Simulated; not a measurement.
# GeCaP2O8, PBE: a self-consistent calculation at fixed positions

Program: an electronic-structure code (development build), plane waves with its own PAW datasets. The cell is a known structure type with other elements put in, then strained and with its atoms displaced. It was generated, and needn't be a real material.

## Input

Lengths are in Å, energies in eV and positions fractional. Keys for the starting density, mixing and convergence are left out.

```yaml
crystal:
  lattice:
    - [4.040636, 2.538887, 0.028303]
    - [4.019967, -2.506819, -0.011404]
    - [0.518273, -0.055318, -6.984584]
  atoms:
    - { symbol: Ge, position: [0.988273, 0.003733, 0.993194] }
    - { symbol: Ca, position: [0.989036, 0.026275, 0.504512] }
    - { symbol: P, position: [0.331709, 0.375935, 0.786738] }
    - { symbol: P, position: [0.64878, 0.623322, 0.216925] }
    - { symbol: O, position: [0.237009, 0.210988, 0.946363] }
    - { symbol: O, position: [0.76504, 0.755593, 0.057598] }
    - { symbol: O, position: [0.316852, 0.311074, 0.599065] }
    - { symbol: O, position: [0.699404, 0.683416, 0.390929] }
    - { symbol: O, position: [0.736771, 0.235832, 0.802193] }
    - { symbol: O, position: [0.788795, 0.241774, 0.183619] }
    - { symbol: O, position: [0.264127, 0.774631, 0.182278] }
    - { symbol: O, position: [0.250373, 0.730549, 0.824714] }
kpoints:
  mp_grid: { grid: [4, 4, 3], shift: [0.0, 0.5, 0.5] }
magnetization:
  spin_polarized: false
scf:
  occupations: { method: fermi_dirac }
  lower_state_search: "off"
hamiltonian:
  pseudopotentials: { kind: paw }
  xc: pbe
basis:
  ecutwfc: 420
```

## Result

- Free energy: -12166.7482 eV per cell, -1013.8957 eV per atom (its zero depends on the PAW datasets)
- Energy extrapolated to zero smearing: -12166.7482 eV per cell
- Valence electrons: 82
- k-points at the start of the run: 24
- Spin: not polarised

Electrons near each atom are the smooth valence density's integral over a sphere (radii in Å: Ge 1.40, Ca 1.40, P 1.39, O 0.95). The spheres may overlap, only waves up to 11 Å⁻¹ are summed, and the values aren't ionic charges.

| Atom | Electrons |
|---|---|
| Ge 1 | 15.18 |
| Ca 2 | 8.30 |
| P 3 | 9.90 |
| P 4 | 10.44 |
| O 5 | 6.02 |
| O 6 | 6.06 |
| O 7 | 6.04 |
| O 8 | 6.12 |
| O 9 | 5.85 |
| O 10 | 5.93 |
| O 11 | 5.87 |
| O 12 | 5.94 |

Long-wave Fourier components of the smooth valence density, as its integral over the cell times exp(-iG·r), in electrons:

| h k l | d, Å | Re | Im |
|---|---|---|---|
| 0 0 1 | 6.985 | 16.6 | 0.36 |
| 1 0 0 | 4.291 | 12.6 | 1.20 |
| 0 1 0 | 4.256 | 12.4 | -1.38 |
| 1 1 0 | 4.020 | 19.3 | -1.68 |
| 0 1 1 | 3.721 | 20.6 | 1.93 |
| 1 0 1 | 3.697 | 19.6 | -1.00 |
| 1 0 -1 | 3.617 | -4.83 | 0.01 |
| 1 1 1 | 3.598 | -2.63 | 0.68 |
| 0 1 -1 | 3.554 | -4.05 | 1.63 |
| 0 0 2 | 3.493 | 9.33 | 0.17 |
| 1 1 -1 | 3.380 | 18.1 | -1.46 |
| 0 1 2 | 2.771 | 12.8 | -0.69 |
| 1 0 2 | 2.742 | 14.1 | -0.20 |
| 1 1 2 | 2.736 | -1.00 | 0.26 |

This state isn't known to be the ground state.
